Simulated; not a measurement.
# Os2O4, r2SCAN +U: a self-consistent calculation at fixed positions

Program: an electronic-structure code (development build), plane waves with its own PAW datasets. The cell is a known structure type with other elements put in, at an estimated volume. It was generated, and needn't be a real material.

## Input

Lengths are in Å, energies in eV and positions fractional. Keys for the starting density, mixing and convergence are left out.

```yaml
crystal:
  lattice:
    - [4.64286156, 0.0, 0.0]
    - [0.0, 4.64286156, 0.0]
    - [0.0, 0.0, 3.05199283]
  symmetry: { detect: false, time_reversal: true }
  atoms:
    - { symbol: Os, position: [0.0, 0.0, 0.0], spin: 4.0 }
    - { symbol: Os, position: [0.5, 0.5, 0.5], spin: 4.0 }
    - { symbol: O, position: [0.304, 0.304, 0.0] }
    - { symbol: O, position: [0.696, 0.696, 0.0] }
    - { symbol: O, position: [0.804, 0.196, 0.5] }
    - { symbol: O, position: [0.196, 0.804, 0.5] }
kpoints:
  mp_grid: { grid: [4, 4, 6], shift: [0.0, 0.0, 0.0] }
magnetization:
  spin_polarized: true
scf:
  occupations: { method: fermi_dirac, width: 0.0222 }
hamiltonian:
  pseudopotentials: { kind: paw }
  xc: r2scan
  hubbard:
    projectors: all-electron-ortho-atomic
    sites: [{ species: Os, l: d, u_eff: 2.63 }]
basis:
  ecutwfc: 500
```

## Result

- Free energy: -25061.1415 eV per cell, -4176.8569 eV per atom (its zero depends on the PAW datasets)
- Energy extrapolated to zero smearing: -25061.1415 eV per cell
- Valence electrons: 56
- k-points at the start of the run: 52
- Spin: collinear
- Total spin moment of the cell: about 0.0 μB

Electrons near each atom are the smooth valence density's integral over a sphere (radii in Å: Os 1.40, O 0.95). The spheres may overlap, only waves up to 11 Å⁻¹ are summed, and the values aren't ionic charges. The spin moments are the program's own, from other spheres that don't overlap.

| Atom | Electrons | Spin moment, μB |
|---|---|---|
| Os 1 | 15.29 | 0.96 |
| Os 2 | 15.29 | -0.96 |
| O 3 | 5.84 | -0.03 |
| O 4 | 5.84 | -0.03 |
| O 5 | 5.84 | 0.03 |
| O 6 | 5.84 | 0.03 |

Long-wave Fourier components of the smooth valence density, as its integral over the cell times exp(-iG·r), in electrons:

| h k l | d, Å | Re | Im |
|---|---|---|---|
| 1 1 0 | 3.283 | 21.4 | 0.00 |
| 1 -1 0 | 3.283 | 21.4 | 0.00 |
| 0 1 1 | 2.550 | 9.66 | 0.00 |
| 0 1 -1 | 2.550 | 9.66 | 0.00 |
| 1 0 1 | 2.550 | 9.66 | 0.00 |
| 1 0 -1 | 2.550 | 9.66 | 0.00 |
| 0 2 0 | 2.321 | 2.02 | 0.00 |
| 2 0 0 | 2.321 | 2.02 | 0.00 |
| 1 1 1 | 2.235 | -12.2 | 0.00 |
| 1 1 -1 | 2.235 | -12.2 | 0.00 |
| 1 -1 1 | 2.235 | 12.2 | 0.00 |
| 1 -1 -1 | 2.235 | 12.2 | 0.00 |
| 1 2 0 | 2.076 | 7.76 | 0.00 |
| 1 -2 0 | 2.076 | -7.76 | 0.00 |

This state isn't known to be the ground state.
